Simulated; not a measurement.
# FeHo6Cd2, r2SCAN +U: a self-consistent calculation at fixed positions

Program: an electronic-structure code (development build), plane waves with its own PAW datasets. The cell is a known structure type with other elements put in, at an estimated volume. It was generated, and needn't be a real material.

## Input

Lengths are in Å, energies in eV and positions fractional. Keys for the starting density, mixing and convergence are left out.

```yaml
crystal:
  lattice:
    - [8.039708, 0.0, 0.0]
    - [-4.019854, 6.962595, 0.0]
    - [0.0, 0.0, 4.072225]
  atoms:
    - { symbol: Fe, position: [0.0, 0.0, 0.5] }
    - { symbol: Ho, position: [0.235, 0.0, 0.0] }
    - { symbol: Ho, position: [0.765, 0.765, 0.0] }
    - { symbol: Ho, position: [0.0, 0.235, 0.0] }
    - { symbol: Ho, position: [0.601, 0.0, 0.5] }
    - { symbol: Ho, position: [0.399, 0.399, 0.5] }
    - { symbol: Ho, position: [0.0, 0.601, 0.5] }
    - { symbol: Cd, position: [0.3333, 0.6667, 0.0] }
    - { symbol: Cd, position: [0.6667, 0.3333, 0.0] }
kpoints:
  mp_grid: { grid: [3, 3, 5], shift: [0.0, 0.0, 0.5] }
magnetization:
  spin_polarized: false
scf:
  occupations: { method: fermi_dirac, width: 0.037 }
hamiltonian:
  pseudopotentials: { kind: paw }
  xc: r2scan
  hubbard:
    projectors: all-electron-ortho-atomic
    sites: [{ species: Cd, l: d, u_eff: 9.57 }]
basis:
  ecutwfc: 500
```

## Result

- Free energy: -88988.2320 eV per cell, -9887.5813 eV per atom (its zero depends on the PAW datasets)
- Energy extrapolated to zero smearing: -88987.9636 eV per cell
- Valence electrons: 182
- k-points at the start of the run: 23 (the crystal's symmetry wasn't imposed)
- Spin: not polarised

Electrons near each atom are the smooth valence density's integral over a sphere (radii in Å: Fe 1.40, Ho 1.40, Cd 1.40). The spheres may overlap, only waves up to 11 Å⁻¹ are summed, and the values aren't ionic charges.

| Atom | Electrons |
|---|---|
| Fe 1 | 15.73 |
| Ho 2 | 19.02 |
| Ho 3 | 19.02 |
| Ho 4 | 19.02 |
| Ho 5 | 18.89 |
| Ho 6 | 18.89 |
| Ho 7 | 18.89 |
| Cd 8 | 18.96 |
| Cd 9 | 18.97 |

Eigenvalues of the Hubbard occupation matrices (for one spin):

- Cd 8 4d: 0.99 0.99 0.99 0.99 1.00
- Cd 9 4d: 0.99 0.99 0.99 0.99 1.00

Long-wave Fourier components of the smooth valence density, as its integral over the cell times exp(-iG·r), in electrons:

| h k l | d, Å | Re | Im |
|---|---|---|---|
| 0 1 0 | 6.963 | 7.61 | 0.00 |
| 1 0 0 | 6.963 | 7.62 | 0.00 |
| 1 -1 0 | 6.963 | 7.59 | 0.00 |
| 0 0 1 | 4.072 | 18.7 | 0.00 |
| 1 1 0 | 4.020 | 11.3 | 5.45 |
| 1 -2 0 | 4.020 | 11.3 | 5.43 |
| 2 -1 0 | 4.020 | 11.3 | -5.45 |
| 0 1 1 | 3.515 | -0.55 | 0.02 |
| 0 1 -1 | 3.515 | -0.54 | 0.02 |
| 1 0 1 | 3.515 | -0.55 | 0.02 |
| 1 0 -1 | 3.515 | -0.55 | 0.01 |
| 1 -1 1 | 3.515 | -0.56 | -0.02 |
| 1 -1 -1 | 3.515 | -0.56 | -0.01 |
| 0 2 0 | 3.481 | 6.97 | 0.01 |

This state isn't known to be the ground state.
